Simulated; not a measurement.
# PbDyAu, PBE: a self-consistent calculation at fixed positions

Program: an electronic-structure code (development build), plane waves with its own PAW datasets. The cell is a slab in vacuum. It was generated, and needn't be a real material.

## Input

Lengths are in Å, energies in eV and positions fractional. Keys for the starting density, mixing and convergence are left out.

```yaml
crystal:
  lattice:
    - [4.638291, 0.0, 0.0]
    - [2.110673, -4.113912, 0.0]
    - [0.0, 0.0, 12.055496]
  atoms:
    - { symbol: Pb, position: [0.110446, 0.044904, 0.09066] }
    - { symbol: Dy, position: [0.839681, 0.712295, 0.252961] }
    - { symbol: Au, position: [0.429662, 0.446788, 0.185965] }
kpoints:
  mp_grid: { grid: [4, 5, 1], shift: [0.0, 0.5, 0.0] }
magnetization:
  spin_polarized: false
scf:
  occupations: { method: fermi_dirac }
  lower_state_search: "off"
hamiltonian:
  pseudopotentials: { kind: paw }
  xc: pbe
basis:
  ecutwfc: 420
```

## Result

- Free energy: -35657.1512 eV per cell, -11885.7171 eV per atom (its zero depends on the PAW datasets)
- Energy extrapolated to zero smearing: -35656.7346 eV per cell
- Valence electrons: 53
- k-points at the start of the run: 11
- Spin: not polarised

Electrons near each atom are the smooth valence density's integral over a sphere (radii in Å: Pb 1.40, Dy 1.40, Au 1.40). The spheres may overlap, only waves up to 11 Å⁻¹ are summed, and the values aren't ionic charges.

| Atom | Electrons |
|---|---|
| Pb 1 | 12.05 |
| Dy 2 | 18.01 |
| Au 3 | 18.01 |

Long-wave Fourier components of the smooth valence density, as the integral over the cell of the density times exp(-iG·r), in electrons:

| h k l | d, Å | Re | Im |
|---|---|---|---|
| 0 0 1 | 12.056 | 18.2 | -43.4 |
| 0 0 2 | 6.028 | -24.2 | -22.1 |
| 1 0 0 | 4.127 | 2.39 | 0.26 |
| 0 1 0 | 4.114 | -7.98 | 7.18 |
| 0 0 3 | 4.019 | -13.9 | 10.9 |
| 1 1 0 | 3.952 | 1.48 | 6.91 |
| 1 0 1 | 3.904 | 4.62 | -7.60 |
| 1 0 -1 | 3.904 | -2.61 | -7.58 |
| 0 1 1 | 3.893 | 11.0 | 6.69 |
| 0 1 -1 | 3.893 | -6.27 | -15.1 |
| 1 1 1 | 3.755 | 17.8 | -0.80 |
| 1 1 -1 | 3.755 | -1.14 | -4.44 |
| 1 0 2 | 3.405 | -5.79 | -7.31 |
| 1 0 -2 | 3.405 | 12.7 | -12.7 |

This state isn't known to be the ground state. Spin polarisation was switched off, and a magnetic state may lie much lower.
